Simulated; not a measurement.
# PdAu, CAM-B3LYP: a self-consistent calculation at fixed positions

Program: an electronic-structure code (development build), plane waves with its own PAW datasets. The system is an isolated atom, molecule or cluster in a periodic box.

## Input

Lengths are in Å, energies in eV and positions fractional. Keys for the starting density, mixing and convergence are left out.

```yaml
crystal:
  lattice:
    - [11.541538, 0.0, 0.0]
    - [0.0, 11.541538, 0.0]
    - [0.0, 0.0, 11.541538]
  atoms:
    - { symbol: Pd, position: [0.5, 0.5, 0.313861925], spin: 2.0 }
    - { symbol: Au, position: [0.5, 0.5, 0.686138075], spin: 1.0 }
kpoints:
  mp_grid: { grid: [1, 1, 1], shift: [0, 0, 0] }
magnetization:
  spin_polarized: true
scf:
  occupations: { method: fermi_dirac }
hamiltonian:
  pseudopotentials: { kind: paw }
  xc: cam_b3lyp
basis:
  ecutwfc: 420
```

## Result

- Free energy: -20166.5497 eV per cell, -10083.2748 eV per atom (its zero depends on the PAW datasets)
- Energy extrapolated to zero smearing: -20166.5497 eV per cell
- Valence electrons: 37
- k-points at the start of the run: 1
- Spin: collinear
- Total spin moment of the cell: about 1.0 μB

Electrons near each atom are the smooth valence density's integral over a sphere (radii in Å: Pd 1.40, Au 1.40). The spheres may overlap, only waves up to 11 Å⁻¹ are summed, and the values aren't ionic charges. The spin moments are the program's own, from other spheres that don't overlap.

| Atom | Electrons | Spin moment, μB |
|---|---|---|
| Pd 1 | 17.02 | 0.02 |
| Au 2 | 17.56 | 0.77 |

Long-wave Fourier components of the smooth valence density, as its integral over the cell times exp(-iG·r), in electrons:

| h k l | d, Å | Re | Im |
|---|---|---|---|
| 0 0 1 | 11.541 | -14.0 | 0.82 |
| 0 1 0 | 11.541 | -35.8 | 0.00 |
| 1 0 0 | 11.541 | -35.8 | 0.00 |
| 0 1 1 | 8.161 | 13.5 | -0.72 |
| 0 1 -1 | 8.161 | 13.5 | 0.72 |
| 1 0 1 | 8.161 | 13.5 | -0.72 |
| 1 0 -1 | 8.161 | 13.5 | 0.72 |
| 1 1 0 | 8.161 | 34.6 | 0.00 |
| 1 -1 0 | 8.161 | 34.6 | 0.00 |
| 1 1 1 | 6.663 | -13.1 | 0.62 |
| 1 1 -1 | 6.663 | -13.1 | -0.62 |
| 1 -1 1 | 6.663 | -13.1 | 0.62 |
| 1 -1 -1 | 6.663 | -13.1 | -0.62 |
| 0 0 2 | 5.771 | -22.5 | -0.43 |

This state isn't known to be the ground state.
